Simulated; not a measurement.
# MnV, r2SCAN +U: a self-consistent calculation at fixed positions

Program: an electronic-structure code (development build), plane waves with its own PAW datasets. The cell is a slab in vacuum. It was generated, and needn't be a real material.

## Input

Lengths are in Å, energies in eV and positions fractional. Keys for the starting density, mixing and convergence are left out.

```yaml
crystal:
  lattice:
    - [2.900316, 0.0, 0.0]
    - [0.044423, -2.964028, 0.0]
    - [0.0, 0.0, 18.55813015]
  atoms:
    - { symbol: Mn, position: [0.01443, 0.007866, 0.45802028], spin: -2.58 }
    - { symbol: V, position: [0.534777, 0.456431, 0.54197972], spin: 1.99 }
kpoints:
  mp_grid: { grid: [6, 6, 1], shift: [0.5, 0.0, 0.0] }
magnetization:
  spin_polarized: true
scf:
  occupations: { method: fermi_dirac }
  lower_state_search: "off"
hamiltonian:
  pseudopotentials: { kind: paw }
  xc: r2scan
  hubbard:
    projectors: all-electron-ortho-atomic
    sites:
      - { species: Mn, l: d, u_eff: 2.51 }
      - { species: V, l: d, u_eff: 3.01 }
efield:
  axis: 3
  dipole_correction: true
  amplitude: 0.159
basis:
  ecutwfc: 500
```

## Result

- Free energy: -6816.5931 eV per cell, -3408.2965 eV per atom (its zero depends on the PAW datasets)
- Valence electrons: 28
- Spin: collinear
- Total spin moment of the cell: about -0.5 μB

Electrons near each atom are the smooth valence density's integral over a sphere (radii in Å: Mn 1.40, V 1.40). The spheres may overlap, only waves up to 11 Å⁻¹ are summed, and the values aren't ionic charges. The spin moments are the program's own, from other spheres that don't overlap.

| Atom | Electrons | Spin moment, μB |
|---|---|---|
| Mn 1 | 14.16 | -4.04 |
| V 2 | 12.14 | 2.86 |

Long-wave Fourier components of the smooth valence density, as its integral over the cell times exp(-iG·r), in electrons:

| h k l | d, Å | Re | Im |
|---|---|---|---|
| 0 0 1 | 18.558 | -26.7 | -0.54 |
| 0 0 2 | 9.279 | 23.0 | 1.03 |
| 0 0 3 | 6.186 | -17.7 | -1.43 |
| 0 0 4 | 4.639 | 11.7 | 1.72 |
| 0 0 5 | 3.712 | -5.54 | -1.88 |
| 0 0 6 | 3.093 | -0.01 | 1.90 |
| 0 1 0 | 2.964 | 2.21 | -2.75 |
| 0 1 1 | 2.927 | -1.69 | -1.96 |
| 0 1 -1 | 2.927 | -2.56 | 7.23 |
| 1 0 0 | 2.900 | 2.04 | 0.86 |
| 1 0 1 | 2.865 | -2.63 | -5.38 |
| 1 0 -1 | 2.865 | -1.28 | 3.73 |
| 0 1 2 | 2.824 | 1.06 | 6.38 |
| 0 1 -2 | 2.824 | 2.70 | -11.0 |

This state isn't known to be the ground state.
